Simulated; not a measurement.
# F6CsBrTlHgN3O6, PBE: a self-consistent calculation at fixed positions

Program: an electronic-structure code (development build), plane waves with its own PAW datasets. The cell is a stack of two films. It was generated, and needn't be a real material.

## Input

Lengths are in Å, energies in eV and positions fractional. Keys for the starting density, mixing and convergence are left out.

```yaml
crystal:
  lattice:
    - [5.403668, 0.081719, 0.082293]
    - [-0.382808, -5.334002, -0.055782]
    - [0.171296, 0.106898, 11.481972]
  atoms:
    - { symbol: F, position: [0.882261, 0.843356, 0.385658] }
    - { symbol: F, position: [0.03879, 0.166464, 0.202585] }
    - { symbol: F, position: [0.274735, 0.761559, 0.248041] }
    - { symbol: F, position: [0.494435, 0.262417, 0.309089] }
    - { symbol: F, position: [0.48928, 0.056334, 0.029519] }
    - { symbol: F, position: [0.057297, 0.275789, 0.414783] }
    - { symbol: Cs, position: [0.750577, 0.660387, 0.116093] }
    - { symbol: Br, position: [0.168024, 0.032052, 0.329527] }
    - { symbol: Tl, position: [0.000638, 0.55026, 0.780852] }
    - { symbol: Hg, position: [0.465215, 0.07721, 0.541369] }
    - { symbol: "N", position: [0.42931, 0.583335, 0.538365] }
    - { symbol: "N", position: [0.968208, 0.06313, 0.532569] }
    - { symbol: "N", position: [0.495134, 0.099704, 0.78453] }
    - { symbol: O, position: [0.198227, 0.557075, 0.521781] }
    - { symbol: O, position: [0.753539, 0.61134, 0.543025] }
    - { symbol: O, position: [0.973255, 0.06646, 0.909964] }
    - { symbol: O, position: [0.98337, 0.078488, 0.676379] }
    - { symbol: O, position: [0.506938, 0.823315, 0.789965] }
    - { symbol: O, position: [0.481015, 0.338573, 0.787593] }
kpoints:
  mp_grid: { grid: [4, 4, 2], shift: [0.0, 0.5, 0.5] }
magnetization:
  spin_polarized: false
scf:
  occupations: { method: fermi_dirac }
  lower_state_search: "off"
hamiltonian:
  pseudopotentials: { kind: paw }
  xc: pbe
basis:
  ecutwfc: 420
```

## Result

- Free energy: -43080.6694 eV per cell, -2267.4037 eV per atom (its zero depends on the PAW datasets)
- Energy extrapolated to zero smearing: -43080.3964 eV per cell
- Valence electrons: 142
- k-points at the start of the run: 16
- Spin: not polarised

Electrons near each atom are the smooth valence density's integral over a sphere (radii in Å: F 0.96, Cs 1.40, Br 1.40, Tl 1.40, Hg 1.40, N 1.02, O 0.95). The spheres may overlap, only waves up to 11 Å⁻¹ are summed, and the values aren't ionic charges.

| Atom | Electrons |
|---|---|
| F 1 | 6.65 |
| F 2 | 6.65 |
| F 3 | 6.68 |
| F 4 | 6.59 |
| F 5 | 6.52 |
| F 6 | 6.76 |
| Cs 7 | 6.69 |
| Br 8 | 7.32 |
| Tl 9 | 11.06 |
| Hg 10 | 18.40 |
| N 11 | 5.08 |
| N 12 | 4.34 |
| N 13 | 5.12 |
| O 14 | 5.76 |
| O 15 | 5.26 |
| O 16 | 5.18 |
| O 17 | 5.35 |
| O 18 | 5.38 |
| O 19 | 5.70 |

Long-wave Fourier components of the smooth valence density, as its integral over the cell times exp(-iG·r), in electrons:

| h k l | d, Å | Re | Im |
|---|---|---|---|
| 0 0 1 | 11.477 | -32.4 | 5.62 |
| 0 0 2 | 5.738 | 0.07 | 3.11 |
| 1 0 0 | 5.382 | -2.76 | -7.87 |
| 0 1 0 | 5.327 | 22.7 | -10.6 |
| 1 0 1 | 4.928 | -4.02 | 1.94 |
| 0 1 -1 | 4.866 | -4.02 | 10.5 |
| 1 0 -1 | 4.820 | 7.97 | 14.6 |
| 0 1 1 | 4.798 | -2.97 | -0.13 |
| 1 0 2 | 3.983 | -7.26 | 15.9 |
| 1 -1 0 | 3.961 | -1.41 | -7.93 |
| 0 1 -2 | 3.940 | 5.79 | -1.27 |
| 1 0 -2 | 3.871 | -13.5 | -4.81 |
| 0 1 2 | 3.869 | 13.1 | -2.97 |
| 0 0 3 | 3.825 | -22.8 | 2.05 |

This state isn't known to be the ground state.
